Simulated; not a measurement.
# CsGdS2Mn4W2Sn2, r2SCAN: a self-consistent calculation at fixed positions

Program: an electronic-structure code (development build), plane waves with its own PAW datasets. The cell is a stack of two films. It was generated, and needn't be a real material.

## Input

Lengths are in Å, energies in eV and positions fractional. Keys for the starting density, mixing and convergence are left out.

```yaml
crystal:
  lattice:
    - [4.289855, -0.013693, -0.022264]
    - [2.156784, -3.729321, -0.022537]
    - [-0.082893, 0.049029, 16.018934]
  atoms:
    - { symbol: Cs, position: [0.031808, 0.846481, 0.085295] }
    - { symbol: Gd, position: [0.311511, 0.258293, 0.298531] }
    - { symbol: S, position: [0.901581, 0.92843, 0.412777] }
    - { symbol: S, position: [0.622681, 0.495665, 0.196948] }
    - { symbol: Mn, position: [0.134385, 0.366395, 0.699731] }
    - { symbol: Mn, position: [0.493248, 0.722349, 0.937439] }
    - { symbol: Mn, position: [0.461009, 0.745207, 0.568045] }
    - { symbol: Mn, position: [0.807322, 0.076657, 0.81699] }
    - { symbol: W, position: [0.78527, 0.094694, 0.627731] }
    - { symbol: W, position: [0.175352, 0.347899, 0.885578] }
    - { symbol: Sn, position: [0.139367, 0.382802, 0.509213] }
    - { symbol: Sn, position: [0.48472, 0.717882, 0.754882] }
kpoints:
  mp_grid: { grid: [5, 5, 2], shift: [0.5, 0.0, 0.0] }
magnetization:
  spin_polarized: false
scf:
  occupations: { method: fermi_dirac, width: 0.0142 }
  lower_state_search: standard
hamiltonian:
  pseudopotentials: { kind: paw }
  xc: r2scan
basis:
  ecutwfc: 500
```

## Result

- Free energy: -65318.3539 eV per cell, -5443.1962 eV per atom (its zero depends on the PAW datasets)
- Energy extrapolated to zero smearing: -65318.3493 eV per cell
- Valence electrons: 155
- k-points at the start of the run: 26
- Spin: not polarised

Electrons near each atom are the smooth valence density's integral over a sphere (radii in Å: Cs 1.40, Gd 1.40, S 1.32, Mn 1.40, W 1.40, Sn 1.40). The spheres may overlap, only waves up to 11 Å⁻¹ are summed, and the values aren't ionic charges.

| Atom | Electrons |
|---|---|
| Cs 1 | 6.77 |
| Gd 2 | 15.78 |
| S 3 | 5.30 |
| S 4 | 5.44 |
| Mn 5 | 14.66 |
| Mn 6 | 14.44 |
| Mn 7 | 14.66 |
| Mn 8 | 14.59 |
| W 9 | 12.26 |
| W 10 | 12.26 |
| Sn 11 | 12.36 |
| Sn 12 | 12.49 |

Long-wave Fourier components of the smooth valence density, as its integral over the cell times exp(-iG·r), in electrons:

| h k l | d, Å | Re | Im |
|---|---|---|---|
| 0 0 1 | 16.018 | -11.7 | 42.9 |
| 0 0 2 | 8.009 | -12.0 | 4.94 |
| 0 0 3 | 5.339 | -3.10 | 21.4 |
| 0 0 4 | 4.005 | 1.99 | -9.77 |
| 1 1 0 | 3.727 | -9.90 | -6.32 |
| 0 1 0 | 3.722 | -5.13 | -7.86 |
| 1 0 0 | 3.707 | -8.62 | -16.1 |
| 1 1 -1 | 3.640 | -1.13 | -10.1 |
| 0 1 -1 | 3.631 | 7.24 | 8.38 |
| 0 1 1 | 3.621 | -4.19 | 12.1 |
| 1 1 1 | 3.620 | 21.6 | 1.41 |
| 1 0 -1 | 3.616 | 3.50 | 6.12 |
| 1 0 1 | 3.607 | -11.8 | 6.40 |
| 1 1 -2 | 3.395 | 8.22 | -0.42 |

This state isn't known to be the ground state.
